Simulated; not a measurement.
# S4Nb2Sn2, PBE: a self-consistent calculation at fixed positions

Program: an electronic-structure code (development build), plane waves with its own PAW datasets. The cell is strained, with displaced atoms. It was generated, and needn't be a real material.

## Input

Lengths are in Å, energies in eV and positions fractional. Keys for the starting density, mixing and convergence are left out.

```yaml
crystal:
  lattice:
    - [3.34472, -0.061496, -0.087143]
    - [-1.725618, 2.970796, 0.094568]
    - [-0.455377, 0.307712, 17.113128]
  atoms:
    - { symbol: S, position: [0.978053, 0.957243, 0.165429] }
    - { symbol: S, position: [0.041124, 0.996714, 0.659127] }
    - { symbol: S, position: [0.047215, 0.037651, 0.339899] }
    - { symbol: S, position: [0.025177, 0.00727, 0.841163] }
    - { symbol: Nb, position: [0.300986, 0.702889, 0.24701] }
    - { symbol: Nb, position: [0.66624, 0.329836, 0.75635] }
    - { symbol: Sn, position: [0.039233, 0.995235, 0.002076] }
    - { symbol: Sn, position: [0.978683, 0.986731, 0.500277] }
kpoints:
  mp_grid: { grid: [6, 6, 1], shift: [0.0, 0.0, 0.0] }
magnetization:
  spin_polarized: false
scf:
  occupations: { method: fermi_dirac }
  lower_state_search: "off"
hamiltonian:
  pseudopotentials: { kind: paw }
  xc: pbe
basis:
  ecutwfc: 420
```

## Result

- Free energy: -24767.0966 eV per cell, -3095.8871 eV per atom (its zero depends on the PAW datasets)
- Energy extrapolated to zero smearing: -24767.0529 eV per cell
- Valence electrons: 78
- k-points at the start of the run: 20
- Spin: not polarised

Electrons near each atom are the smooth valence density's integral over a sphere (radii in Å: S 1.32, Nb 1.40, Sn 1.40). The spheres may overlap, only waves up to 11 Å⁻¹ are summed, and the values aren't ionic charges.

| Atom | Electrons |
|---|---|
| S 1 | 5.73 |
| S 2 | 5.43 |
| S 3 | 5.47 |
| S 4 | 5.59 |
| Nb 5 | 11.71 |
| Nb 6 | 11.51 |
| Sn 7 | 12.09 |
| Sn 8 | 12.09 |

Long-wave Fourier components of the smooth valence density, as the integral over the cell of the density times exp(-iG·r), in electrons:

| h k l | d, Å | Re | Im |
|---|---|---|---|
| 0 0 1 | 17.088 | 0.58 | -0.31 |
| 0 0 2 | 8.544 | -7.35 | 0.29 |
| 0 0 3 | 5.696 | -1.87 | 0.34 |
| 0 0 4 | 4.272 | 28.9 | -1.05 |
| 0 0 5 | 3.418 | 2.70 | -0.94 |
| 1 -1 0 | 2.948 | 16.8 | -5.12 |
| 0 1 0 | 2.937 | 20.7 | 1.48 |
| 1 -1 -1 | 2.936 | -10.4 | -4.34 |
| 0 1 1 | 2.911 | 12.0 | -1.24 |
| 0 1 -1 | 2.879 | -12.2 | 1.28 |
| 1 -1 1 | 2.875 | 9.04 | -0.85 |
| 1 0 0 | 2.861 | 19.3 | -2.81 |
| 0 0 6 | 2.848 | 12.5 | -0.41 |
| 1 -1 -2 | 2.842 | 19.4 | 0.80 |

This state isn't known to be the ground state.
